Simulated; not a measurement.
# Sb4N4O2, PBE: a self-consistent calculation at fixed positions

Program: an electronic-structure code (development build), plane waves with its own PAW datasets. The cell is a known structure type with other elements put in, then strained and with its atoms displaced. It was generated, and needn't be a real material.

## Input

Lengths are in Å, energies in eV and positions fractional. Keys for the starting density, mixing and convergence are left out.

```yaml
crystal:
  lattice:
    - [5.253569, 3.182595, -0.028224]
    - [5.309387, -3.273174, 0.002556]
    - [0.014064, 0.027366, -5.819951]
  atoms:
    - { symbol: Sb, position: [0.304809, 0.042259, 0.630802] }
    - { symbol: Sb, position: [0.671919, 0.926034, 0.164404] }
    - { symbol: Sb, position: [0.946877, 0.708107, 0.649221] }
    - { symbol: Sb, position: [0.007418, 0.342548, 0.145757] }
    - { symbol: "N", position: [0.370037, 0.05756, 0.303303] }
    - { symbol: "N", position: [0.685182, 0.96484, 0.781201] }
    - { symbol: "N", position: [0.950069, 0.615749, 0.319968] }
    - { symbol: "N", position: [0.006636, 0.343965, 0.805771] }
    - { symbol: O, position: [0.255254, 0.747627, 0.774796] }
    - { symbol: O, position: [0.716323, 0.256194, 0.239993] }
kpoints:
  mp_grid: { grid: [4, 3, 3], shift: [0.0, 0.0, 0.5] }
magnetization:
  spin_polarized: false
scf:
  occupations: { method: fermi_dirac }
  lower_state_search: "off"
hamiltonian:
  pseudopotentials: { kind: paw }
  xc: pbe
basis:
  ecutwfc: 420
```

## Result

- Free energy: -28596.9655 eV per cell, -2859.6965 eV per atom (its zero depends on the PAW datasets)
- Energy extrapolated to zero smearing: -28596.9003 eV per cell
- Valence electrons: 92
- k-points at the start of the run: 19
- Spin: not polarised

Electrons near each atom are the smooth valence density's integral over a sphere (radii in Å: Sb 1.40, N 1.02, O 0.95). The spheres may overlap, only waves up to 11 Å⁻¹ are summed, and the values aren't ionic charges.

| Atom | Electrons |
|---|---|
| Sb 1 | 13.23 |
| Sb 2 | 13.49 |
| Sb 3 | 13.58 |
| Sb 4 | 13.52 |
| N 5 | 5.09 |
| N 6 | 4.90 |
| N 7 | 5.08 |
| N 8 | 4.79 |
| O 9 | 5.52 |
| O 10 | 5.50 |

Long-wave Fourier components of the smooth valence density, as its integral over the cell times exp(-iG·r), in electrons:

| h k l | d, Å | Re | Im |
|---|---|---|---|
| 0 0 1 | 5.820 | -1.62 | -1.08 |
| 0 1 0 | 5.551 | 15.3 | 2.42 |
| 1 0 0 | 5.466 | 16.3 | 4.71 |
| 1 1 0 | 5.281 | -32.8 | -1.97 |
| 0 1 -1 | 4.028 | 12.0 | -11.1 |
| 1 0 1 | 4.005 | 17.7 | 13.5 |
| 0 1 1 | 4.005 | -19.9 | -5.45 |
| 1 0 -1 | 3.963 | -16.2 | 6.19 |
| 1 1 1 | 3.921 | 0.47 | 3.48 |
| 1 1 -1 | 3.901 | 3.65 | -7.25 |
| 1 -1 0 | 3.227 | -20.1 | -2.01 |
| 1 2 0 | 3.113 | -30.4 | -0.86 |
| 2 1 0 | 3.069 | -27.5 | -5.54 |
| 0 0 2 | 2.910 | -28.6 | -23.5 |

This state isn't known to be the ground state.
